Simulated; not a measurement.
# Sr2Cl4O8, PBE: a self-consistent calculation at fixed positions

Program: an electronic-structure code (development build), plane waves with its own PAW datasets. The cell is a slab in vacuum. It was generated, and needn't be a real material.

## Input

Lengths are in Å, energies in eV and positions fractional. Keys for the starting density, mixing and convergence are left out.

```yaml
crystal:
  lattice:
    - [5.947709, 0.0, 0.0]
    - [3.125043, 6.192956, 0.0]
    - [0.0, 0.0, 21.7761913]
  atoms:
    - { symbol: Sr, position: [0.238784, 0.528262, 0.56650746] }
    - { symbol: Sr, position: [0.747908, 0.519501, 0.43891419] }
    - { symbol: Cl, position: [0.516816, 0.863934, 0.56524906] }
    - { symbol: Cl, position: [0.89495, 0.176566, 0.56960937] }
    - { symbol: Cl, position: [0.425086, 0.163088, 0.44177843] }
    - { symbol: Cl, position: [0.072362, 0.865301, 0.43144246] }
    - { symbol: O, position: [0.529024, 0.727851, 0.60966544] }
    - { symbol: O, position: [0.996608, 0.306324, 0.60580037] }
    - { symbol: O, position: [0.679392, 0.332057, 0.52953688] }
    - { symbol: O, position: [0.827707, 0.742451, 0.52707454] }
    - { symbol: O, position: [0.497502, 0.281676, 0.39033456] }
    - { symbol: O, position: [0.97946, 0.736168, 0.39847438] }
    - { symbol: O, position: [0.38973, 0.705251, 0.47512507] }
    - { symbol: O, position: [0.22234, 0.284769, 0.47647853] }
kpoints:
  mp_grid: { grid: [4, 3, 1], shift: [0.0, 0.0, 0.0] }
magnetization:
  spin_polarized: false
scf:
  occupations: { method: cold, width: 0.0584 }
  lower_state_search: "off"
hamiltonian:
  pseudopotentials: { kind: paw }
  xc: pbe
efield:
  axis: 3
  dipole_correction: true
basis:
  ecutwfc: 420
```

## Result

- Free energy: -15930.5160 eV per cell, -1137.8940 eV per atom (its zero depends on the PAW datasets)
- Energy extrapolated to zero smearing: -15930.5194 eV per cell
- Valence electrons: 96
- k-points at the start of the run: 7
- Spin: not polarised

Electrons near each atom are the smooth valence density's integral over a sphere (radii in Å: Sr 1.40, Cl 1.28, O 0.95). The spheres may overlap, only waves up to 11 Å⁻¹ are summed, and the values aren't ionic charges.

| Atom | Electrons |
|---|---|
| Sr 1 | 8.03 |
| Sr 2 | 8.20 |
| Cl 3 | 7.93 |
| Cl 4 | 7.78 |
| Cl 5 | 8.50 |
| Cl 6 | 7.23 |
| O 7 | 6.17 |
| O 8 | 5.84 |
| O 9 | 5.88 |
| O 10 | 5.57 |
| O 11 | 5.76 |
| O 12 | 5.93 |
| O 13 | 5.58 |
| O 14 | 6.19 |

Long-wave Fourier components of the smooth valence density, as its integral over the cell times exp(-iG·r), in electrons:

| h k l | d, Å | Re | Im |
|---|---|---|---|
| 0 0 1 | 21.776 | -85.5 | 1.01 |
| 0 0 2 | 10.888 | 58.3 | -1.50 |
| 0 0 3 | 7.259 | -24.6 | 1.23 |
| 0 1 0 | 6.193 | -12.5 | 1.89 |
| 0 1 1 | 5.957 | 11.1 | -2.94 |
| 0 1 -1 | 5.957 | 11.4 | -0.68 |
| 0 0 4 | 5.444 | -4.06 | -0.35 |
| 1 1 0 | 5.412 | -1.43 | -1.91 |
| 0 1 2 | 5.383 | -8.04 | 3.34 |
| 0 1 -2 | 5.383 | -8.12 | -0.26 |
| 1 0 0 | 5.310 | -3.81 | 1.86 |
| 1 1 1 | 5.252 | 12.8 | 1.42 |
| 1 1 -1 | 5.252 | -10.3 | 2.11 |
| 1 0 1 | 5.159 | 2.15 | -1.04 |

This state isn't known to be the ground state.
